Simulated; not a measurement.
# BaPr2NiSi5, r2SCAN: a self-consistent calculation at fixed positions

Program: an electronic-structure code (development build), plane waves with its own PAW datasets. The cell is disordered. It was generated, and needn't be a real material.

## Input

Lengths are in Å, energies in eV and positions fractional. Keys for the starting density, mixing and convergence are left out.

```yaml
crystal:
  lattice:
    - [5.799557, -1.066314, -0.371092]
    - [-0.108258, 4.781564, 0.024976]
    - [-0.895776, 0.343498, 6.097977]
  atoms:
    - { symbol: Ba, position: [0.989885, 0.988598, 0.426453] }
    - { symbol: Pr, position: [0.222672, 0.446658, 0.110498] }
    - { symbol: Pr, position: [0.558975, 0.019079, 0.007639] }
    - { symbol: Ni, position: [0.450954, 0.397754, 0.6756] }
    - { symbol: Si, position: [0.784869, 0.593979, 0.936243] }
    - { symbol: Si, position: [0.184984, 0.63421, 0.704323] }
    - { symbol: Si, position: [0.814518, 0.421082, 0.621427] }
    - { symbol: Si, position: [0.696263, 0.485657, 0.263625] }
    - { symbol: Si, position: [0.073206, 0.945478, 0.886863] }
kpoints:
  mp_grid: { grid: [3, 4, 3], shift: [0.5, 0.5, 0.5] }
magnetization:
  spin_polarized: false
scf:
  occupations: { method: fermi_dirac }
  lower_state_search: standard
hamiltonian:
  pseudopotentials: { kind: paw }
  xc: r2scan
basis:
  ecutwfc: 500
```

## Result

- Free energy: -28896.3530 eV per cell, -3210.7059 eV per atom (its zero depends on the PAW datasets)
- Energy extrapolated to zero smearing: -28896.0803 eV per cell
- Valence electrons: 74
- k-points at the start of the run: 18
- Spin: not polarised

Electrons near each atom are the smooth valence density's integral over a sphere (radii in Å: Ba 1.40, Pr 1.40, Ni 1.38, Si 1.40). The spheres may overlap, only waves up to 11 Å⁻¹ are summed, and the values aren't ionic charges.

| Atom | Electrons |
|---|---|
| Ba 1 | 7.77 |
| Pr 2 | 10.78 |
| Pr 3 | 10.75 |
| Ni 4 | 17.98 |
| Si 5 | 4.20 |
| Si 6 | 4.24 |
| Si 7 | 4.08 |
| Si 8 | 3.99 |
| Si 9 | 3.95 |

Long-wave Fourier components of the smooth valence density, as its integral over the cell times exp(-iG·r), in electrons:

| h k l | d, Å | Re | Im |
|---|---|---|---|
| 0 0 1 | 6.028 | 5.79 | 9.63 |
| 1 0 0 | 5.661 | -11.7 | -6.57 |
| 0 1 0 | 4.682 | -12.1 | -10.5 |
| 1 0 -1 | 4.630 | -6.30 | 11.3 |
| 1 -1 0 | 4.011 | 12.5 | -1.36 |
| 1 0 1 | 3.758 | -0.95 | -13.4 |
| 0 1 1 | 3.737 | 9.34 | -6.09 |
| 0 1 -1 | 3.660 | -0.40 | 11.2 |
| 1 -1 -1 | 3.625 | -22.3 | -0.35 |
| 1 1 0 | 3.307 | 5.35 | 18.2 |
| 1 -1 1 | 3.111 | -4.30 | 15.1 |
| 1 1 -1 | 3.037 | -6.49 | -7.19 |
| 0 0 2 | 3.014 | -0.26 | -14.0 |
| 1 0 -2 | 2.922 | 13.6 | -8.97 |

This state isn't known to be the ground state.
